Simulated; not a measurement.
# Fe4Se8, PBE +U: a self-consistent calculation at fixed positions

Program: an electronic-structure code (development build), plane waves with its own PAW datasets. The cell is a slab in vacuum. It was generated, and needn't be a real material.

## Input

Lengths are in Å, energies in eV and positions fractional. Keys for the starting density, mixing and convergence are left out.

```yaml
crystal:
  lattice:
    - [4.823714, 0.0, 0.0]
    - [0.179094, 5.742732, 0.0]
    - [0.0, 0.0, 22.37869085]
  atoms:
    - { symbol: Fe, position: [0.997272, 0.993065, 0.46028871], spin: 4.0 }
    - { symbol: Fe, position: [0.986686, 0.015643, 0.61875388], spin: -4.0 }
    - { symbol: Fe, position: [0.490316, 0.500535, 0.37982562], spin: 4.0 }
    - { symbol: Fe, position: [0.495486, 0.514937, 0.53802931], spin: 4.0 }
    - { symbol: Se, position: [0.204279, 0.376318, 0.46084424] }
    - { symbol: Se, position: [0.19912, 0.386009, 0.61772152] }
    - { symbol: Se, position: [0.78157, 0.636333, 0.458281] }
    - { symbol: Se, position: [0.777905, 0.647055, 0.62017439] }
    - { symbol: Se, position: [0.709415, 0.136778, 0.38005543] }
    - { symbol: Se, position: [0.707816, 0.141708, 0.54006959] }
    - { symbol: Se, position: [0.281429, 0.869388, 0.38041463] }
    - { symbol: Se, position: [0.274307, 0.884766, 0.54056089] }
kpoints:
  mp_grid: { grid: [4, 3, 1], shift: [0.5, 0.5, 0.0] }
magnetization:
  spin_polarized: true
scf:
  occupations: { method: methfessel_paxton, width: 0.0214 }
hamiltonian:
  pseudopotentials: { kind: paw }
  xc: pbe
  hubbard:
    sites: [{ species: Fe, l: d, u_eff: 1.32 }]
    projectors: all-electron-ortho-atomic
efield:
  axis: 3
  dipole_correction: true
  amplitude: 0.192
basis:
  ecutwfc: 420
```

## Result

- Free energy: -61671.0909 eV per cell, -5139.2576 eV per atom (its zero depends on the PAW datasets)
- Energy extrapolated to zero smearing: -61671.0909 eV per cell
- Valence electrons: 192
- k-points at the start of the run: 6
- Spin: collinear
- Total spin moment of the cell: about 0.0 μB

Electrons near each atom are the smooth valence density's integral over a sphere (radii in Å: Fe 1.40, Se 1.40). The spheres may overlap, only waves up to 11 Å⁻¹ are summed, and the values aren't ionic charges. The spin moments are the program's own, from other spheres that don't overlap.

| Atom | Electrons | Spin moment, μB |
|---|---|---|
| Fe 1 | 16.22 | -0.02 |
| Fe 2 | 15.72 | -2.11 |
| Fe 3 | 15.72 | 2.12 |
| Fe 4 | 16.17 | 0.01 |
| Se 5 | 15.14 | -0.04 |
| Se 6 | 15.05 | 0.04 |
| Se 7 | 15.19 | -0.03 |
| Se 8 | 15.05 | 0.05 |
| Se 9 | 15.06 | -0.04 |
| Se 10 | 15.18 | 0.03 |
| Se 11 | 15.07 | -0.04 |
| Se 12 | 15.22 | 0.03 |

Long-wave Fourier components of the smooth valence density, as its integral over the cell times exp(-iG·r), in electrons:

| h k l | d, Å | Re | Im |
|---|---|---|---|
| 0 0 1 | 22.379 | -162 | -0.47 |
| 0 0 2 | 11.189 | 88.1 | 0.42 |
| 0 0 3 | 7.460 | -9.22 | 0.15 |
| 0 1 0 | 5.743 | -0.23 | 1.41 |
| 0 0 4 | 5.595 | -38.2 | -0.75 |
| 0 1 1 | 5.562 | -0.07 | -4.96 |
| 0 1 -1 | 5.562 | 0.34 | 2.65 |
| 0 1 2 | 5.109 | -0.08 | 4.59 |
| 0 1 -2 | 5.109 | 0.19 | -3.49 |
| 1 0 0 | 4.821 | 1.39 | 0.44 |
| 1 0 1 | 4.713 | -2.68 | 17.4 |
| 1 0 -1 | 4.713 | 0.07 | -17.5 |
| 0 1 3 | 4.551 | 0.92 | 0.25 |
| 0 1 -3 | 4.551 | -1.22 | -0.23 |

A later search on this cell and these settings reached a state 1.8 meV per atom lower, so the state above isn't the ground state.
